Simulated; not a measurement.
# Sm2Se6Gd2, r2SCAN: a self-consistent calculation at fixed positions

Program: an electronic-structure code (development build), plane waves with its own PAW datasets. The cell is a known structure type with other elements put in, then strained and with its atoms displaced. It was generated, and needn't be a real material.

## Input

Lengths are in Å, energies in eV and positions fractional. Keys for the starting density, mixing and convergence are left out.

```yaml
crystal:
  lattice:
    - [4.017604, 0.022555, -0.058622]
    - [1.971835, -6.527778, 0.013916]
    - [0.145304, 0.065371, -9.669881]
  atoms:
    - { symbol: Sm, position: [0.642165, 0.545955, 0.733882] }
    - { symbol: Sm, position: [0.256183, 0.50057, 0.238323] }
    - { symbol: Se, position: [0.347758, 0.313152, 0.940719] }
    - { symbol: Se, position: [0.666372, 0.732978, 0.412809] }
    - { symbol: Se, position: [0.673338, 0.739115, 0.088807] }
    - { symbol: Se, position: [0.376275, 0.253561, 0.552767] }
    - { symbol: Se, position: [0.072714, 0.781494, 0.760421] }
    - { symbol: Se, position: [0.955459, 0.193576, 0.234454] }
    - { symbol: Gd, position: [0.127198, 0.984398, 0.97683] }
    - { symbol: Gd, position: [0.984506, 0.038218, 0.526732] }
kpoints:
  mp_grid: { grid: [5, 3, 2], shift: [0.5, 0.5, 0.0] }
magnetization:
  spin_polarized: false
scf:
  occupations: { method: fermi_dirac, width: 0.0685 }
  lower_state_search: standard
hamiltonian:
  pseudopotentials: { kind: paw }
  xc: r2scan
basis:
  ecutwfc: 500
```

## Result

- Free energy: -68067.6345 eV per cell, -6806.7634 eV per atom (its zero depends on the PAW datasets)
- Energy extrapolated to zero smearing: -68067.4565 eV per cell
- Valence electrons: 164
- k-points at the start of the run: 16
- Spin: not polarised

Electrons near each atom are the smooth valence density's integral over a sphere (radii in Å: Sm 1.40, Se 1.40, Gd 1.40). The spheres may overlap, only waves up to 11 Å⁻¹ are summed, and the values aren't ionic charges.

| Atom | Electrons |
|---|---|
| Sm 1 | 13.82 |
| Sm 2 | 13.64 |
| Se 3 | 15.11 |
| Se 4 | 15.04 |
| Se 5 | 15.16 |
| Se 6 | 15.38 |
| Se 7 | 15.54 |
| Se 8 | 15.14 |
| Gd 9 | 15.98 |
| Gd 10 | 16.03 |

Long-wave Fourier components of the smooth valence density, as its integral over the cell times exp(-iG·r), in electrons:

| h k l | d, Å | Re | Im |
|---|---|---|---|
| 0 0 1 | 9.666 | 1.87 | -0.37 |
| 0 1 0 | 6.538 | 3.52 | 3.29 |
| 0 1 -1 | 5.449 | 3.12 | 3.17 |
| 0 1 1 | 5.383 | -9.07 | 7.36 |
| 0 0 2 | 4.833 | 9.20 | -4.92 |
| 0 1 -2 | 3.911 | 37.1 | -11.7 |
| 0 1 2 | 3.862 | 28.1 | -13.4 |
| 1 0 0 | 3.851 | 9.13 | -9.33 |
| 1 1 0 | 3.827 | 5.33 | -3.40 |
| 1 0 1 | 3.618 | 10.7 | -15.1 |
| 1 1 1 | 3.588 | -12.8 | 9.79 |
| 1 0 -1 | 3.539 | -8.56 | -9.51 |
| 1 1 -1 | 3.529 | 12.2 | -15.0 |
| 0 2 0 | 3.269 | -23.6 | -6.56 |

This state isn't known to be the ground state.
